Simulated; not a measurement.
# Mn3ZnN, HSE06: a self-consistent calculation at fixed positions

Program: an electronic-structure code (development build), plane waves with its own PAW datasets. The cell matches entry 1009051 of the Crystallography Open Database, at 1.028 times its volume per atom.

## Input

Lengths are in Å, energies in eV and positions fractional. Keys for the starting density, mixing and convergence are left out.

```yaml
crystal:
  lattice:
    - [3.938756, 0.0, 0.0]
    - [0.0, 3.938756, 0.0]
    - [0.0, 0.0, 3.938756]
  atoms:
    - { symbol: Mn, position: [0.0, 0.5, 0.5] }
    - { symbol: Mn, position: [0.5, 0.0, 0.5] }
    - { symbol: Mn, position: [0.5, 0.5, 0.0] }
    - { symbol: Zn, position: [0.0, 0.0, 0.0] }
    - { symbol: "N", position: [0.5, 0.5, 0.5] }
kpoints:
  mp_grid: { grid: [3, 3, 3], shift: [0, 0, 0] }
magnetization:
  spin_polarized: false
scf:
  occupations: { method: fermi_dirac }
hamiltonian:
  pseudopotentials: { kind: paw }
  xc: hse06
basis:
  ecutwfc: 420
```

## Result

The hybrid ran on the mesh above. Its free energy and density were then corrected to a 5×5×5 mesh, by adding the change that a PBE run showed between the two meshes.

- Free energy: -15390.7066 eV per cell, -3078.1413 eV per atom (its zero depends on the PAW datasets)
- Valence electrons: 62
- k-points at the start of the run: 4
- Spin: not polarised

Electrons near each atom are the smooth valence density's integral over a sphere (radii in Å: Mn 1.40, Zn 1.40, N 1.02). The spheres may overlap, only waves up to 11 Å⁻¹ are summed, and the values aren't ionic charges.

| Atom | Electrons |
|---|---|
| Mn 1 | 14.81 |
| Mn 2 | 14.81 |
| Mn 3 | 14.81 |
| Zn 4 | 11.31 |
| N 5 | 5.10 |

Long-wave Fourier components of the smooth valence density, as its integral over the cell times exp(-iG·r), in electrons:

| h k l | d, Å | Re | Im |
|---|---|---|---|
| 0 0 1 | 3.939 | -6.20 | 0.00 |
| 0 1 0 | 3.939 | -6.20 | 0.00 |
| 1 0 0 | 3.939 | -6.20 | 0.00 |
| 0 1 1 | 2.785 | 1.26 | 0.00 |
| 0 1 -1 | 2.785 | 1.26 | 0.00 |
| 1 0 1 | 2.785 | 1.26 | 0.00 |
| 1 0 -1 | 2.785 | 1.26 | 0.00 |
| 1 1 0 | 2.785 | 1.26 | 0.00 |
| 1 -1 0 | 2.785 | 1.26 | 0.00 |
| 1 1 1 | 2.274 | 29.8 | 0.00 |
| 1 1 -1 | 2.274 | 29.8 | 0.00 |
| 1 -1 1 | 2.274 | 29.8 | 0.00 |
| 1 -1 -1 | 2.274 | 29.8 | 0.00 |
| 0 0 2 | 1.969 | 30.4 | 0.00 |

This state isn't known to be the ground state.
